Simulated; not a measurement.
# Sn2Pb4Au7, r2SCAN: a self-consistent calculation at fixed positions

Program: an electronic-structure code (development build), plane waves with its own PAW datasets. The cell is a known structure type with other elements put in, then strained and with its atoms displaced. It was generated, and needn't be a real material.

## Input

Lengths are in Å, energies in eV and positions fractional. Keys for the starting density, mixing and convergence are left out.

```yaml
crystal:
  lattice:
    - [6.42634, 0.01477, -0.045705]
    - [-3.200379, 5.547981, 0.023108]
    - [-3.274071, 1.844824, 9.142166]
  atoms:
    - { symbol: Sn, position: [0.438137, 0.555042, 0.320313] }
    - { symbol: Sn, position: [0.553747, 0.471419, 0.645498] }
    - { symbol: Pb, position: [0.832637, 0.20468, 0.430066] }
    - { symbol: Pb, position: [0.200397, 0.826823, 0.534063] }
    - { symbol: Au, position: [0.999937, 0.995072, 0.970231] }
    - { symbol: Au, position: [0.730909, 0.164964, 0.756569] }
    - { symbol: Au, position: [0.74979, 0.780364, 0.780088] }
    - { symbol: Au, position: [0.221797, 0.244373, 0.768959] }
    - { symbol: Au, position: [0.278385, 0.852592, 0.256022] }
    - { symbol: Au, position: [0.832918, 0.829175, 0.246613] }
    - { symbol: Au, position: [0.200721, 0.207485, 0.236636] }
    - { symbol: Pb, position: [0.725101, 0.316317, 0.074368] }
    - { symbol: Pb, position: [0.310714, 0.755588, 0.927324] }
kpoints:
  mp_grid: { grid: [4, 4, 2], shift: [0.5, 0.5, 0.5] }
magnetization:
  spin_polarized: false
scf:
  occupations: { method: cold, width: 0.0137 }
  lower_state_search: "off"
hamiltonian:
  pseudopotentials: { kind: paw }
  xc: r2scan
basis:
  ecutwfc: 500
```

## Result

- Free energy: -151898.9715 eV per cell, -11684.5363 eV per atom (its zero depends on the PAW datasets)
- Energy extrapolated to zero smearing: -151898.9716 eV per cell
- Valence electrons: 217
- k-points at the start of the run: 16
- Spin: not polarised

Electrons near each atom are the smooth valence density's integral over a sphere (radii in Å: Sn 1.40, Pb 1.40, Au 1.40). The spheres may overlap, only waves up to 11 Å⁻¹ are summed, and the values aren't ionic charges.

| Atom | Electrons |
|---|---|
| Sn 1 | 12.88 |
| Sn 2 | 12.74 |
| Pb 3 | 11.85 |
| Pb 4 | 11.90 |
| Au 5 | 18.20 |
| Au 6 | 18.11 |
| Au 7 | 18.34 |
| Au 8 | 18.08 |
| Au 9 | 18.12 |
| Au 10 | 18.14 |
| Au 11 | 18.39 |
| Pb 12 | 11.86 |
| Pb 13 | 11.84 |

Long-wave Fourier components of the smooth valence density, as its integral over the cell times exp(-iG·r), in electrons:

| h k l | d, Å | Re | Im |
|---|---|---|---|
| 0 0 1 | 9.118 | 10.4 | -1.34 |
| 1 -1 -1 | 5.454 | 16.0 | -3.70 |
| 1 0 0 | 5.448 | 8.73 | -1.77 |
| 0 1 0 | 5.444 | 31.9 | -0.20 |
| 1 0 -1 | 5.184 | 38.5 | 10.8 |
| 0 1 1 | 5.147 | 31.6 | -4.06 |
| 1 -1 0 | 5.122 | 33.9 | 4.21 |
| 0 0 2 | 4.559 | -56.8 | 15.4 |
| 1 -1 -2 | 4.337 | -18.3 | -14.1 |
| 0 1 -1 | 4.312 | 1.68 | 3.77 |
| 1 0 1 | 4.295 | -9.30 | -4.32 |
| 1 0 -2 | 3.929 | 7.87 | -7.05 |
| 0 1 2 | 3.898 | -15.6 | 16.2 |
| 1 -1 1 | 3.873 | 2.73 | 2.58 |

This state isn't known to be the ground state.
